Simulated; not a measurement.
# Ba3Cd2As4, a composed functional: a self-consistent calculation at fixed positions

Program: an electronic-structure code (development build), plane waves with its own PAW datasets. The cell matches entry 1562726 of the Crystallography Open Database, at 1.019 times its volume per atom.

## Input

Lengths are in Å, energies in eV and positions fractional. Keys for the starting density, mixing and convergence are left out.

```yaml
crystal:
  lattice:
    - [8.59895869, 2.31848336, 0.0]
    - [8.59895869, -2.31848336, 0.0]
    - [2.79060337, 0.0, -6.80012637]
  atoms:
    - { symbol: Ba, position: [0.14204, 0.14204, 0.42266] }
    - { symbol: Ba, position: [0.85796, 0.85796, 0.57734] }
    - { symbol: Ba, position: [0.0, 0.0, 0.0] }
    - { symbol: Cd, position: [0.33048, 0.33048, 0.97133] }
    - { symbol: Cd, position: [0.66952, 0.66952, 0.02867] }
    - { symbol: As, position: [0.20742, 0.20742, 0.80824] }
    - { symbol: As, position: [0.79258, 0.79258, 0.19176] }
    - { symbol: As, position: [0.49436, 0.49436, 0.67463] }
    - { symbol: As, position: [0.50564, 0.50564, 0.32537] }
kpoints:
  mp_grid: { grid: [4, 4, 3], shift: [0.0, 0.0, 0.0] }
magnetization:
  spin_polarized: false
scf:
  occupations: { method: fermi_dirac }
  lower_state_search: "off"
hamiltonian:
  pseudopotentials: { kind: paw }
  xc: { exchange: { slater: 0.79, b88: 0.21 }, correlation: lyp }
basis:
  ecutwfc: 420
```

## Result

- Free energy: -52565.8710 eV per cell, -5840.6523 eV per atom (its zero depends on the PAW datasets)
- Energy extrapolated to zero smearing: -52565.8461 eV per cell
- Valence electrons: 130
- k-points at the start of the run: 17
- Spin: not polarised

Electrons near each atom are the smooth valence density's integral over a sphere (radii in Å: Ba 1.40, Cd 1.40, As 1.40). The spheres may overlap, only waves up to 11 Å⁻¹ are summed, and the values aren't ionic charges.

| Atom | Electrons |
|---|---|
| Ba 1 | 7.34 |
| Ba 2 | 7.34 |
| Ba 3 | 7.36 |
| Cd 4 | 18.76 |
| Cd 5 | 18.76 |
| As 6 | 14.02 |
| As 7 | 14.02 |
| As 8 | 14.03 |
| As 9 | 14.03 |

Long-wave Fourier components of the smooth valence density, as its integral over the cell times exp(-iG·r), in electrons:

| h k l | d, Å | Re | Im |
|---|---|---|---|
| 1 1 0 | 7.955 | -11.3 | 0.00 |
| 0 0 1 | 6.800 | 27.3 | 0.00 |
| 1 1 1 | 6.538 | -30.5 | 0.00 |
| 0 1 0 | 4.452 | -20.8 | 0.00 |
| 1 0 0 | 4.452 | -20.8 | 0.00 |
| 1 1 -1 | 4.408 | -28.0 | 0.00 |
| 2 2 1 | 4.197 | -21.9 | 0.00 |
| 2 2 0 | 3.978 | 16.7 | 0.00 |
| 0 1 1 | 3.920 | 20.6 | 0.00 |
| 1 0 1 | 3.920 | 20.6 | 0.00 |
| 1 1 2 | 3.670 | -2.77 | 0.00 |
| 0 1 -1 | 3.555 | -24.6 | 0.00 |
| 1 0 -1 | 3.555 | -24.6 | 0.00 |
| 1 2 0 | 3.491 | -11.8 | 0.00 |

This state isn't known to be the ground state.
